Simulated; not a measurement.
# S4Cs2Pd3, PBE: a self-consistent calculation at fixed positions

Program: an electronic-structure code (development build), plane waves with its own PAW datasets. The cell is a slab in vacuum. It was generated, and needn't be a real material.

## Input

Lengths are in Å, energies in eV and positions fractional. Keys for the starting density, mixing and convergence are left out.

```yaml
crystal:
  lattice:
    - [7.591426, 0.0, 0.0]
    - [1.337675, -6.088127, 0.0]
    - [0.0, 0.0, 21.55927957]
  atoms:
    - { symbol: S, position: [0.422094, 0.673459, 0.55340058] }
    - { symbol: S, position: [0.25427, 0.690322, 0.40782287] }
    - { symbol: S, position: [0.873248, 0.784417, 0.45542739] }
    - { symbol: S, position: [0.032419, 0.785115, 0.60573822] }
    - { symbol: Cs, position: [0.842684, 0.346306, 0.53582373] }
    - { symbol: Cs, position: [0.397128, 0.167278, 0.46400628] }
    - { symbol: Pd, position: [0.017193, 0.002433, 0.39426178] }
    - { symbol: Pd, position: [0.018057, 0.534513, 0.39448097] }
    - { symbol: Pd, position: [0.119489, 0.7404, 0.5039261] }
kpoints:
  mp_grid: { grid: [3, 3, 1], shift: [0.5, 0.5, 0.0] }
magnetization:
  spin_polarized: false
scf:
  occupations: { method: cold, width: 0.2783 }
  lower_state_search: "off"
hamiltonian:
  pseudopotentials: { kind: paw }
  xc: pbe
efield:
  axis: 3
  dipole_correction: true
basis:
  ecutwfc: 420
```

## Result

- Free energy: -35868.1082 eV per cell, -3985.3454 eV per atom (its zero depends on the PAW datasets)
- Energy extrapolated to zero smearing: -35868.1331 eV per cell
- Valence electrons: 96
- k-points at the start of the run: 5
- Spin: not polarised

Electrons near each atom are the smooth valence density's integral over a sphere (radii in Å: S 1.32, Cs 1.40, Pd 1.40). The spheres may overlap, only waves up to 11 Å⁻¹ are summed, and the values aren't ionic charges.

| Atom | Electrons |
|---|---|
| S 1 | 5.05 |
| S 2 | 5.48 |
| S 3 | 5.77 |
| S 4 | 5.07 |
| Cs 5 | 6.69 |
| Cs 6 | 6.69 |
| Pd 7 | 17.24 |
| Pd 8 | 17.47 |
| Pd 9 | 17.73 |

Long-wave Fourier components of the smooth valence density, as its integral over the cell times exp(-iG·r), in electrons:

| h k l | d, Å | Re | Im |
|---|---|---|---|
| 0 0 1 | 21.559 | -83.8 | -20.7 |
| 0 0 2 | 10.780 | 53.0 | 31.9 |
| 1 0 0 | 7.415 | 47.4 | -18.6 |
| 0 0 3 | 7.186 | -17.4 | -28.8 |
| 1 0 1 | 7.011 | -43.6 | -0.54 |
| 1 0 -1 | 7.011 | -34.6 | 33.6 |
| 1 0 2 | 6.109 | 25.7 | 14.8 |
| 1 0 -2 | 6.109 | 11.3 | -37.7 |
| 0 1 0 | 6.088 | -3.04 | 27.0 |
| 0 1 1 | 5.859 | 3.89 | -25.3 |
| 0 1 -1 | 5.859 | 1.96 | -22.8 |
| 0 0 4 | 5.390 | -8.54 | 14.0 |
| 0 1 2 | 5.301 | -4.11 | 19.4 |
| 0 1 -2 | 5.301 | -1.06 | 14.2 |

This state isn't known to be the ground state.
